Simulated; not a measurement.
# Ir3ScSi, PBE0: a self-consistent calculation at fixed positions

Program: an electronic-structure code (development build), plane waves with its own PAW datasets. The cell is a known structure type with other elements put in, then strained and with its atoms displaced. It was generated, and needn't be a real material.

## Input

Lengths are in Å, energies in eV and positions fractional. Keys for the starting density, mixing and convergence are left out.

```yaml
crystal:
  lattice:
    - [4.324691, -0.009168, 0.031081]
    - [-0.009168, 4.397043, 0.000395]
    - [0.031081, 0.000395, 4.236245]
  atoms:
    - { symbol: Ir, position: [0.034553, 0.48771, 0.496054] }
    - { symbol: Ir, position: [0.497268, 0.981478, 0.490365] }
    - { symbol: Ir, position: [0.499613, 0.508906, 0.957109] }
    - { symbol: Sc, position: [0.034915, 0.999104, 0.004188] }
    - { symbol: Si, position: [0.51293, 0.491089, 0.498273] }
kpoints:
  mp_grid: { grid: [3, 3, 3], shift: [0, 0, 0] }
magnetization:
  spin_polarized: false
scf:
  occupations: { method: cold, width: 0.0843 }
hamiltonian:
  pseudopotentials: { kind: paw }
  xc: pbe0
basis:
  ecutwfc: 420
```

## Result

The hybrid ran on the mesh above. Its free energy and density were then corrected to a 4×4×4 mesh, by adding the change that a PBE run showed between the two meshes.

- Free energy: -38575.3436 eV per cell, -7715.0687 eV per atom (its zero depends on the PAW datasets)
- Valence electrons: 66
- k-points at the start of the run: 14
- Spin: not polarised

Electrons near each atom are the smooth valence density's integral over a sphere (radii in Å: Ir 1.40, Sc 1.40, Si 1.40). The spheres may overlap, only waves up to 11 Å⁻¹ are summed, and the values aren't ionic charges.

| Atom | Electrons |
|---|---|
| Ir 1 | 16.31 |
| Ir 2 | 16.24 |
| Ir 3 | 16.43 |
| Sc 4 | 9.28 |
| Si 5 | 6.54 |

Long-wave Fourier components of the smooth valence density, as its integral over the cell times exp(-iG·r), in electrons:

| h k l | d, Å | Re | Im |
|---|---|---|---|
| 0 1 0 | 4.397 | -7.32 | 1.18 |
| 1 0 0 | 4.324 | -7.70 | -4.69 |
| 0 0 1 | 4.236 | -7.54 | 2.14 |
| 1 -1 0 | 3.090 | -2.46 | 3.05 |
| 1 1 0 | 3.077 | -2.73 | -1.87 |
| 0 1 1 | 3.051 | -2.44 | -3.05 |
| 0 1 -1 | 3.050 | -2.24 | 3.53 |
| 1 0 1 | 3.048 | -2.45 | -1.67 |
| 1 0 -1 | 3.004 | -2.24 | 3.41 |
| 1 -1 1 | 2.508 | 28.0 | -1.07 |
| 1 1 1 | 2.502 | 28.3 | 1.19 |
| 1 -1 -1 | 2.484 | 27.8 | -6.56 |
| 1 1 -1 | 2.477 | 27.8 | -4.31 |
| 0 2 0 | 2.199 | 24.6 | 1.92 |

This state isn't known to be the ground state.
